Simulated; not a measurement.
# HgAg2I4Si2Ni2Ce, BLYP: a self-consistent calculation at fixed positions

Program: an electronic-structure code (development build), plane waves with its own PAW datasets. The cell is a stack of two films. It was generated, and needn't be a real material.

## Input

Lengths are in Å, energies in eV and positions fractional. Keys for the starting density, mixing and convergence are left out.

```yaml
crystal:
  lattice:
    - [5.584115, -0.130271, 0.04714]
    - [-2.207997, 7.198797, 0.037751]
    - [0.067028, 0.062218, 8.337255]
  atoms:
    - { symbol: Hg, position: [0.903864, 0.651031, 0.645878] }
    - { symbol: Ag, position: [0.301855, 0.427056, 0.31093] }
    - { symbol: I, position: [0.415996, 0.128009, 0.217395] }
    - { symbol: I, position: [0.127192, 0.529327, 0.03956] }
    - { symbol: I, position: [0.989002, 0.305662, 0.545233] }
    - { symbol: I, position: [0.677373, 0.723818, 0.394116] }
    - { symbol: Ag, position: [0.024543, 0.824092, 0.1275] }
    - { symbol: Si, position: [0.932582, 0.43941, 0.837015] }
    - { symbol: Si, position: [0.605458, 0.575965, 0.906939] }
    - { symbol: Ni, position: [0.942783, 0.152688, 0.901949] }
    - { symbol: Ni, position: [0.624181, 0.864366, 0.821234] }
    - { symbol: Ce, position: [0.459134, 0.206619, 0.763986] }
kpoints:
  mp_grid: { grid: [4, 3, 2], shift: [0.0, 0.0, 0.0] }
magnetization:
  spin_polarized: false
scf:
  occupations: { method: fermi_dirac }
  lower_state_search: "off"
hamiltonian:
  pseudopotentials: { kind: paw }
  xc: blyp
basis:
  ecutwfc: 420
```

## Result

- Free energy: -78737.5523 eV per cell, -6561.4627 eV per atom (its zero depends on the PAW datasets)
- Energy extrapolated to zero smearing: -78737.3758 eV per cell
- Valence electrons: 182
- k-points at the start of the run: 14
- Spin: not polarised

Electrons near each atom are the smooth valence density's integral over a sphere (radii in Å: Hg 1.40, Ag 1.40, I 1.40, Si 1.40, Ni 1.38, Ce 1.40). The spheres may overlap, only waves up to 11 Å⁻¹ are summed, and the values aren't ionic charges.

| Atom | Electrons |
|---|---|
| Hg 1 | 18.86 |
| Ag 2 | 18.25 |
| I 3 | 15.15 |
| I 4 | 15.57 |
| I 5 | 15.25 |
| I 6 | 15.20 |
| Ag 7 | 18.06 |
| Si 8 | 4.59 |
| Si 9 | 3.42 |
| Ni 10 | 17.54 |
| Ni 11 | 17.43 |
| Ce 12 | 9.38 |

Long-wave Fourier components of the smooth valence density, as its integral over the cell times exp(-iG·r), in electrons:

| h k l | d, Å | Re | Im |
|---|---|---|---|
| 0 0 1 | 8.336 | 12.6 | 1.51 |
| 0 1 0 | 7.145 | -12.6 | 4.94 |
| 0 1 1 | 5.467 | 21.9 | 9.16 |
| 0 1 -1 | 5.383 | 20.2 | -7.38 |
| 1 0 0 | 5.300 | 26.1 | 6.03 |
| 1 -1 0 | 5.095 | 14.1 | 13.6 |
| 1 0 1 | 4.514 | -28.3 | 0.81 |
| 1 0 -1 | 4.431 | 46.3 | -23.3 |
| 1 -1 1 | 4.364 | -26.7 | -11.4 |
| 1 -1 -1 | 4.331 | 3.02 | 18.4 |
| 0 0 2 | 4.168 | -14.0 | 6.78 |
| 1 1 0 | 3.730 | -44.1 | 18.6 |
| 0 1 2 | 3.625 | -2.29 | 8.12 |
| 0 1 -2 | 3.576 | -27.2 | -8.80 |

This state isn't known to be the ground state.
